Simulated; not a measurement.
# Ga6Lu2Sb, a composed functional: a self-consistent calculation at fixed positions

Program: an electronic-structure code (development build), plane waves with its own PAW datasets. The cell is a crystal's, with a point defect. It was generated, and needn't be a real material.

## Input

Lengths are in Å, energies in eV and positions fractional. Keys for the starting density, mixing and convergence are left out.

```yaml
crystal:
  lattice:
    - [8.841081, -0.166082, -0.243753]
    - [-0.083041, 4.421096, 0.086439]
    - [-0.121876, 0.086439, 4.486908]
  atoms:
    - { symbol: Ga, position: [0.010136, 0.546604, 0.45214] }
    - { symbol: Ga, position: [0.509534, 0.52115, 0.481606] }
    - { symbol: Ga, position: [0.243086, 0.94533, 0.521674] }
    - { symbol: Ga, position: [0.736625, 0.034623, 0.521005] }
    - { symbol: Ga, position: [0.248719, 0.490327, 0.052657] }
    - { symbol: Ga, position: [0.757209, 0.512573, 0.019189] }
    - { symbol: Lu, position: [0.986298, 0.983348, 0.02018] }
    - { symbol: Lu, position: [0.492981, 0.980509, 0.027] }
    - { symbol: Sb, position: [0.219388, 0.416777, 0.542877] }
kpoints:
  mp_grid: { grid: [2, 4, 4], shift: [0.0, 0.5, 0.0] }
magnetization:
  spin_polarized: false
scf:
  occupations: { method: fermi_dirac }
  lower_state_search: "off"
hamiltonian:
  pseudopotentials: { kind: paw }
  xc: { exchange: { rpbe: 0.72, rpw86: 0.28 }, correlation: vwn5 }
basis:
  ecutwfc: 420
```

## Result

- Free energy: -59224.0370 eV per cell, -6580.4486 eV per atom (its zero depends on the PAW datasets)
- Energy extrapolated to zero smearing: -59223.9678 eV per cell
- Valence electrons: 143
- k-points at the start of the run: 16
- Spin: not polarised

Electrons near each atom are the smooth valence density's integral over a sphere (radii in Å: Ga 1.40, Lu 1.40, Sb 1.40). The spheres may overlap, only waves up to 11 Å⁻¹ are summed, and the values aren't ionic charges.

| Atom | Electrons |
|---|---|
| Ga 1 | 12.89 |
| Ga 2 | 12.09 |
| Ga 3 | 12.87 |
| Ga 4 | 11.91 |
| Ga 5 | 12.70 |
| Ga 6 | 11.94 |
| Lu 7 | 22.94 |
| Lu 8 | 22.87 |
| Sb 9 | 14.52 |

Long-wave Fourier components of the smooth valence density, as its integral over the cell times exp(-iG·r), in electrons:

| h k l | d, Å | Re | Im |
|---|---|---|---|
| 1 0 0 | 8.827 | 2.75 | -12.7 |
| 0 0 1 | 4.479 | 8.04 | -9.48 |
| 0 1 0 | 4.416 | 8.93 | 5.09 |
| 2 0 0 | 4.413 | 8.48 | -3.53 |
| 1 0 -1 | 4.084 | -1.26 | 12.4 |
| 1 -1 0 | 4.008 | -1.48 | 9.84 |
| 1 0 1 | 3.911 | 0.11 | 10.8 |
| 1 1 0 | 3.894 | -3.35 | 10.9 |
| 2 0 -1 | 3.232 | 23.9 | 23.2 |
| 0 1 1 | 3.205 | 27.1 | 6.74 |
| 2 -1 0 | 3.180 | 26.9 | -4.09 |
| 0 1 -1 | 3.088 | 21.3 | 0.70 |
| 1 -1 -1 | 3.077 | 3.70 | -8.55 |
| 2 1 0 | 3.067 | 22.5 | 17.4 |

This state isn't known to be the ground state.
